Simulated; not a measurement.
# Pd4O8Ni4, PBE +U: a self-consistent calculation at fixed positions

Program: an electronic-structure code (development build), plane waves with its own PAW datasets. The cell is a known structure type with other elements put in, at an estimated volume. It was generated, and needn't be a real material.

## Input

Lengths are in Å, energies in eV and positions fractional. Keys for the starting density, mixing and convergence are left out.

```yaml
crystal:
  lattice:
    - [1.34419082, 2.32820825, 0.0]
    - [4.03257445, -2.32820825, 0.0]
    - [0.0, 0.0, 11.34300744]
  atoms:
    - { symbol: Pd, position: [0.0, 0.3333, 0.25] }
    - { symbol: Pd, position: [0.5, 0.8333, 0.25] }
    - { symbol: Pd, position: [0.49995, 0.16665, 0.75] }
    - { symbol: Pd, position: [0.99995, 0.66665, 0.75] }
    - { symbol: O, position: [0.0, 0.3333, 0.0781] }
    - { symbol: O, position: [0.5, 0.8333, 0.0781] }
    - { symbol: O, position: [0.49995, 0.16665, 0.5781] }
    - { symbol: O, position: [0.99995, 0.66665, 0.5781] }
    - { symbol: O, position: [0.0, 0.3333, 0.4219] }
    - { symbol: O, position: [0.5, 0.8333, 0.4219] }
    - { symbol: O, position: [5.0e-05, 0.66665, 0.9219] }
    - { symbol: O, position: [0.50005, 0.16665, 0.9219] }
    - { symbol: Ni, position: [0.0, 0.0, 0.0] }
    - { symbol: Ni, position: [0.5, 0.5, 0.0] }
    - { symbol: Ni, position: [0.0, 0.0, 0.5] }
    - { symbol: Ni, position: [0.5, 0.5, 0.5] }
kpoints:
  mp_grid: { grid: [7, 4, 2], shift: [0.5, 0.0, 0.5] }
magnetization:
  spin_polarized: true
scf:
  occupations: { method: gaussian, width: 0.0797 }
hamiltonian:
  pseudopotentials: { kind: paw }
  xc: pbe
  hubbard:
    projectors: all-electron-ortho-atomic
    sites: [{ species: Ni, l: d, u_eff: 2.62 }]
basis:
  ecutwfc: 420
```

## Result

- Free energy: -55769.3938 eV per cell, -3485.5871 eV per atom (its zero depends on the PAW datasets)
- Energy extrapolated to zero smearing: -55769.3854 eV per cell
- Valence electrons: 192
- k-points at the start of the run: 28
- Spin: collinear
- Total spin moment of the cell: about 0.0 μB

Electrons near each atom are the smooth valence density's integral over a sphere (radii in Å: Pd 1.40, O 0.95, Ni 1.38). The spheres may overlap, only waves up to 11 Å⁻¹ are summed, and the values aren't ionic charges. The spin moments are the program's own, from other spheres that don't overlap.

| Atom | Electrons | Spin moment, μB |
|---|---|---|
| Pd 1 | 17.78 | 0.00 |
| Pd 2 | 17.78 | 0.00 |
| Pd 3 | 17.78 | 0.00 |
| Pd 4 | 17.78 | 0.00 |
| O 5 | 5.93 | 0.01 |
| O 6 | 5.93 | 0.01 |
| O 7 | 5.93 | -0.01 |
| O 8 | 5.93 | -0.01 |
| O 9 | 5.93 | -0.01 |
| O 10 | 5.93 | -0.01 |
| O 11 | 5.93 | 0.01 |
| O 12 | 5.93 | 0.01 |
| Ni 13 | 20.45 | 0.73 |
| Ni 14 | 20.45 | 0.73 |
| Ni 15 | 20.45 | -0.73 |
| Ni 16 | 20.45 | -0.73 |

Long-wave Fourier components of the smooth valence density, as its integral over the cell times exp(-iG·r), in electrons:

| h k l | d, Å | Re | Im |
|---|---|---|---|
| 0 0 2 | 5.671 | 26.9 | 0.00 |
| 0 0 4 | 2.836 | 84.3 | 0.00 |
| 1 -1 0 | 2.328 | 14.5 | 0.00 |
| 0 2 0 | 2.328 | 14.5 | -0.01 |
| 1 1 0 | 2.328 | 14.5 | -0.01 |
| 1 -1 1 | 2.281 | 41.9 | 0.00 |
| 1 -1 -1 | 2.281 | -41.9 | 0.00 |
| 0 2 1 | 2.281 | 42.0 | 0.01 |
| 0 2 -1 | 2.281 | -42.0 | -0.01 |
| 1 1 1 | 2.281 | -41.9 | -0.01 |
| 1 1 -1 | 2.281 | 41.9 | 0.01 |
| 1 -1 2 | 2.154 | 53.3 | 0.00 |
| 1 -1 -2 | 2.154 | 53.3 | 0.00 |
| 0 2 2 | 2.154 | 53.4 | 0.00 |

This state isn't known to be the ground state.
